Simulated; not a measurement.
# Ag3Bi3S6, LDA: a self-consistent calculation at fixed positions

Program: an electronic-structure code (development build), plane waves with its own PAW datasets. The cell is a slab in vacuum. It was generated, and needn't be a real material.

## Input

Lengths are in Å, energies in eV and positions fractional. Keys for the starting density, mixing and convergence are left out.

```yaml
crystal:
  lattice:
    - [4.203471, 0.0, 0.0]
    - [2.104358, -3.616531, 0.0]
    - [0.0, 0.0, 33.6667406]
  atoms:
    - { symbol: Ag, position: [0.02089, 0.007312, 0.53049083] }
    - { symbol: Ag, position: [0.356247, 0.269556, 0.33382155] }
    - { symbol: Ag, position: [0.72828, 0.637155, 0.72305531] }
    - { symbol: Bi, position: [0.994275, 0.957254, 0.23601281] }
    - { symbol: Bi, position: [0.307706, 0.329851, 0.63167276] }
    - { symbol: Bi, position: [0.689321, 0.655948, 0.43623604] }
    - { symbol: S, position: [0.082918, 0.907456, 0.68315802] }
    - { symbol: S, position: [0.017118, 0.981772, 0.38230976] }
    - { symbol: S, position: [0.333499, 0.351581, 0.4897397] }
    - { symbol: S, position: [0.654611, 0.642767, 0.57004899] }
    - { symbol: S, position: [0.385757, 0.27944, 0.76398719] }
    - { symbol: S, position: [0.667123, 0.693078, 0.29351628] }
kpoints:
  mp_grid: { grid: [5, 5, 1], shift: [0.5, 0.0, 0.0] }
magnetization:
  spin_polarized: false
scf:
  occupations: { method: fermi_dirac }
hamiltonian:
  pseudopotentials: { kind: paw }
  xc: lda
basis:
  ecutwfc: 420
efield:
  axis: 3
  dipole_correction: true
```

## Result

- Free energy: -63846.3531 eV per cell, -5320.5294 eV per atom (its zero depends on the PAW datasets)
- Energy extrapolated to zero smearing: -63846.2154 eV per cell
- Valence electrons: 138
- k-points at the start of the run: 13
- Spin: not polarised

Electrons near each atom are the smooth valence density's integral over a sphere (radii in Å: Ag 1.40, Bi 1.40, S 1.32). The spheres may overlap, only waves up to 11 Å⁻¹ are summed, and the values aren't ionic charges.

| Atom | Electrons |
|---|---|
| Ag 1 | 17.91 |
| Ag 2 | 17.89 |
| Ag 3 | 17.87 |
| Bi 4 | 12.58 |
| Bi 5 | 12.56 |
| Bi 6 | 12.54 |
| S 7 | 5.12 |
| S 8 | 5.07 |
| S 9 | 5.10 |
| S 10 | 5.06 |
| S 11 | 4.88 |
| S 12 | 5.07 |

Long-wave Fourier components of the smooth valence density, as its integral over the cell times exp(-iG·r), in electrons:

| h k l | d, Å | Re | Im |
|---|---|---|---|
| 0 0 1 | 33.667 | -73.0 | -0.01 |
| 0 0 2 | 16.833 | -19.6 | -1.72 |
| 0 0 3 | 11.222 | 18.7 | -0.49 |
| 0 0 4 | 8.417 | 22.5 | -0.53 |
| 0 0 5 | 6.733 | -18.3 | 13.0 |
| 0 0 6 | 5.611 | -2.62 | -16.8 |
| 0 0 7 | 4.809 | -1.93 | -2.32 |
| 0 0 8 | 4.208 | 4.29 | 11.1 |
| 0 0 9 | 3.741 | 12.3 | 17.3 |
| 1 1 0 | 3.635 | -7.21 | -0.41 |
| 1 0 0 | 3.633 | 4.36 | -0.18 |
| 0 1 0 | 3.616 | 2.78 | 0.04 |
| 1 1 1 | 3.615 | 11.6 | -5.98 |
| 1 1 -1 | 3.615 | -8.90 | 10.7 |

This state isn't known to be the ground state.
